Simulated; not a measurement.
# K2YCl6In, PBE with spin-orbit coupling: a self-consistent calculation at fixed positions

Program: an electronic-structure code (development build), plane waves with its own PAW datasets. The cell is a known structure type with other elements put in, then strained and with its atoms displaced. It was generated, and needn't be a real material.

## Input

Lengths are in Å, energies in eV and positions fractional. Keys for the starting density, mixing and convergence are left out.

```yaml
crystal:
  lattice:
    - [-0.105625, 5.409337, 5.272388]
    - [5.448534, -0.05602, 5.222783]
    - [5.450221, 5.361418, -0.057706]
  atoms:
    - { symbol: K, position: [0.312152, 0.236096, 0.236433] }
    - { symbol: K, position: [0.72484, 0.716215, 0.787362] }
    - { symbol: "Y", position: [0.952998, 0.98425, 0.021817] }
    - { symbol: Cl, position: [0.773408, 0.22466, 0.214976] }
    - { symbol: Cl, position: [0.270683, 0.762635, 0.24427] }
    - { symbol: Cl, position: [0.245564, 0.791454, 0.746582] }
    - { symbol: Cl, position: [0.753326, 0.23685, 0.791291] }
    - { symbol: Cl, position: [0.190203, 0.203926, 0.79284] }
    - { symbol: Cl, position: [0.752427, 0.757957, 0.204741] }
    - { symbol: In, position: [0.463918, 0.506949, 0.520798] }
kpoints:
  mp_grid: { grid: [3, 3, 3], shift: [0.0, 0.0, 0.5] }
magnetization:
  noncollinear: true
  spin_orbit: true
scf:
  occupations: { method: fermi_dirac }
hamiltonian:
  pseudopotentials: { kind: paw_fr }
  xc: pbe
basis:
  ecutwfc: 420
```

## Result

- Free energy: -19017.9960 eV per cell, -1901.7996 eV per atom (its zero depends on the PAW datasets)
- Energy extrapolated to zero smearing: -19017.9960 eV per cell
- Valence electrons: 84
- k-points at the start of the run: 14
- Spin: spinor wavefunctions, with every site's spin moment under 0.01 μB

Electrons near each atom are the smooth valence density's integral over a sphere (radii in Å: K 1.40, Y 1.40, Cl 1.28, In 1.40). The spheres may overlap, only waves up to 11 Å⁻¹ are summed, and the values aren't ionic charges.

| Atom | Electrons |
|---|---|
| K 1 | 7.77 |
| K 2 | 7.76 |
| Y 3 | 9.36 |
| Cl 4 | 6.30 |
| Cl 5 | 6.24 |
| Cl 6 | 6.25 |
| Cl 7 | 6.33 |
| Cl 8 | 6.31 |
| Cl 9 | 6.38 |
| In 10 | 11.38 |

Long-wave Fourier components of the smooth valence density, as its integral over the cell times exp(-iG·r), in electrons:

| h k l | d, Å | Re | Im |
|---|---|---|---|
| 1 0 0 | 6.306 | -3.75 | 0.87 |
| 0 0 1 | 6.235 | 6.38 | 0.16 |
| 0 1 0 | 6.229 | 2.31 | 1.18 |
| 1 1 1 | 6.146 | 3.83 | 1.77 |
| 0 1 1 | 5.501 | 16.7 | -3.82 |
| 1 0 1 | 5.413 | 16.5 | 10.0 |
| 1 1 0 | 5.276 | 17.1 | -0.65 |
| 1 -1 0 | 3.895 | 17.8 | 1.99 |
| 1 0 -1 | 3.846 | 17.3 | 6.09 |
| 1 1 2 | 3.822 | 18.7 | 3.07 |
| 0 1 -1 | 3.781 | 18.5 | 1.47 |
| 2 1 1 | 3.775 | 17.1 | 2.03 |
| 1 2 1 | 3.770 | 19.1 | -1.40 |
| 1 -1 -1 | 3.335 | 0.20 | -1.44 |

This state isn't known to be the ground state.
